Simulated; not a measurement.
# Zn2Si2Eu2, ωPBEh: a self-consistent calculation at fixed positions

Program: an electronic-structure code (development build), plane waves with its own PAW datasets. The cell is strained, with displaced atoms. It was generated, and needn't be a real material.

## Input

Lengths are in Å, energies in eV and positions fractional. Keys for the starting density, mixing and convergence are left out.

```yaml
crystal:
  lattice:
    - [2.065419, 3.629345, -0.015216]
    - [-2.144718, 3.675129, -0.001366]
    - [-0.027739, -0.019173, 8.444246]
  atoms:
    - { symbol: Zn, position: [0.329233, 0.34757, 0.248826] }
    - { symbol: Zn, position: [0.712331, 0.605099, 0.752567] }
    - { symbol: Si, position: [0.302356, 0.312279, 0.774295] }
    - { symbol: Si, position: [0.664601, 0.668967, 0.240783] }
    - { symbol: Eu, position: [0.007676, 0.998587, 0.990689], spin: 7.0 }
    - { symbol: Eu, position: [0.060892, 0.964974, 0.514666], spin: -7.0 }
kpoints:
  mp_grid: { grid: [5, 5, 2], shift: [0, 0, 0] }
magnetization:
  spin_polarized: true
scf:
  occupations: { method: cold, width: 0.0823 }
hamiltonian:
  pseudopotentials: { kind: paw }
  xc: wpbeh
basis:
  ecutwfc: 420
```

## Result

- Free energy: -25438.6734 eV per cell, -4239.7789 eV per atom (its zero depends on the PAW datasets)
- Energy extrapolated to zero smearing: -25438.6727 eV per cell
- Valence electrons: 66
- k-points at the start of the run: 26
- Spin: collinear
- Total spin moment of the cell: about -0.1 μB

Electrons near each atom are the smooth valence density's integral over a sphere (radii in Å: Zn 1.40, Si 1.40, Eu 1.40). The spheres may overlap, only waves up to 11 Å⁻¹ are summed, and the values aren't ionic charges. The spin moments are the program's own, from other spheres that don't overlap.

| Atom | Electrons | Spin moment, μB |
|---|---|---|
| Zn 1 | 11.49 | -0.01 |
| Zn 2 | 11.62 | 0.00 |
| Si 3 | 3.59 | 0.00 |
| Si 4 | 3.40 | -0.01 |
| Eu 5 | 14.90 | 6.83 |
| Eu 6 | 14.86 | -6.91 |

Long-wave Fourier components of the smooth valence density, as its integral over the cell times exp(-iG·r), in electrons:

| h k l | d, Å | Re | Im |
|---|---|---|---|
| 0 0 1 | 8.444 | 1.06 | 2.28 |
| 0 0 2 | 4.222 | 0.49 | -0.23 |
| 0 1 0 | 3.682 | 8.22 | 0.58 |
| 1 1 0 | 3.652 | 12.3 | -2.82 |
| 1 0 0 | 3.613 | 13.7 | -4.09 |
| 0 1 1 | 3.379 | -10.3 | -2.53 |
| 0 1 -1 | 3.371 | 10.3 | -2.20 |
| 1 1 -1 | 3.357 | -14.2 | -0.19 |
| 1 1 1 | 3.346 | 13.9 | 2.83 |
| 1 0 -1 | 3.331 | 14.0 | -0.64 |
| 1 0 1 | 3.312 | -12.8 | 7.37 |
| 0 0 3 | 2.815 | -0.86 | 4.22 |
| 0 1 2 | 2.780 | 30.0 | 2.98 |
| 0 1 -2 | 2.770 | 29.1 | 4.48 |

This state isn't known to be the ground state.
